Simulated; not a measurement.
# AuCl, r2SCAN: a self-consistent calculation at fixed positions

Program: an electronic-structure code (development build), plane waves with its own PAW datasets. The cell is a known structure type with other elements put in, then strained and with its atoms displaced. It was generated, and needn't be a real material.

## Input

Lengths are in Å, energies in eV and positions fractional. Keys for the starting density, mixing and convergence are left out.

```yaml
crystal:
  lattice:
    - [-0.01448, 2.793372, 2.789796]
    - [2.780342, -0.012341, 2.787657]
    - [2.764103, 2.774994, 0.003897]
  atoms:
    - { symbol: Au, position: [0.001707, 0.00926, 0.010542] }
    - { symbol: Cl, position: [0.519828, 0.47083, 0.505906] }
kpoints:
  mp_grid: { grid: [6, 6, 6], shift: [0.0, 0.5, 0.5] }
magnetization:
  spin_polarized: false
scf:
  occupations: { method: gaussian, width: 0.0368 }
  lower_state_search: "off"
hamiltonian:
  pseudopotentials: { kind: paw }
  xc: r2scan
basis:
  ecutwfc: 500
```

## Result

- Free energy: -14246.8276 eV per cell, -7123.4138 eV per atom (its zero depends on the PAW datasets)
- Energy extrapolated to zero smearing: -14246.8274 eV per cell
- Valence electrons: 26
- k-points at the start of the run: 108
- Spin: not polarised

Electrons near each atom are the smooth valence density's integral over a sphere (radii in Å: Au 1.40, Cl 1.28). The spheres may overlap, only waves up to 11 Å⁻¹ are summed, and the values aren't ionic charges.

| Atom | Electrons |
|---|---|
| Au 1 | 17.62 |
| Cl 2 | 6.18 |

Long-wave Fourier components of the smooth valence density, as the integral over the cell of the density times exp(-iG·r), in electrons:

| h k l | d, Å | Re | Im |
|---|---|---|---|
| 1 0 0 | 3.230 | 8.71 | 0.34 |
| 0 1 0 | 3.227 | 8.72 | -1.42 |
| 1 1 1 | 3.208 | 8.54 | -1.76 |
| 0 0 1 | 3.202 | 8.62 | -0.68 |
| 1 0 1 | 2.790 | 14.0 | -1.34 |
| 1 1 0 | 2.787 | 14.1 | -0.58 |
| 0 1 1 | 2.779 | 14.0 | -0.93 |
| 1 -1 0 | 1.980 | 8.32 | -0.06 |
| 2 1 1 | 1.974 | 8.26 | -1.16 |
| 0 1 -1 | 1.970 | 8.27 | 0.34 |
| 1 2 1 | 1.969 | 8.13 | -1.09 |
| 1 0 -1 | 1.967 | 8.27 | 0.28 |
| 1 1 2 | 1.958 | 8.06 | -1.41 |
| 2 0 1 | 1.688 | 4.56 | -0.28 |

This state isn't known to be the ground state.
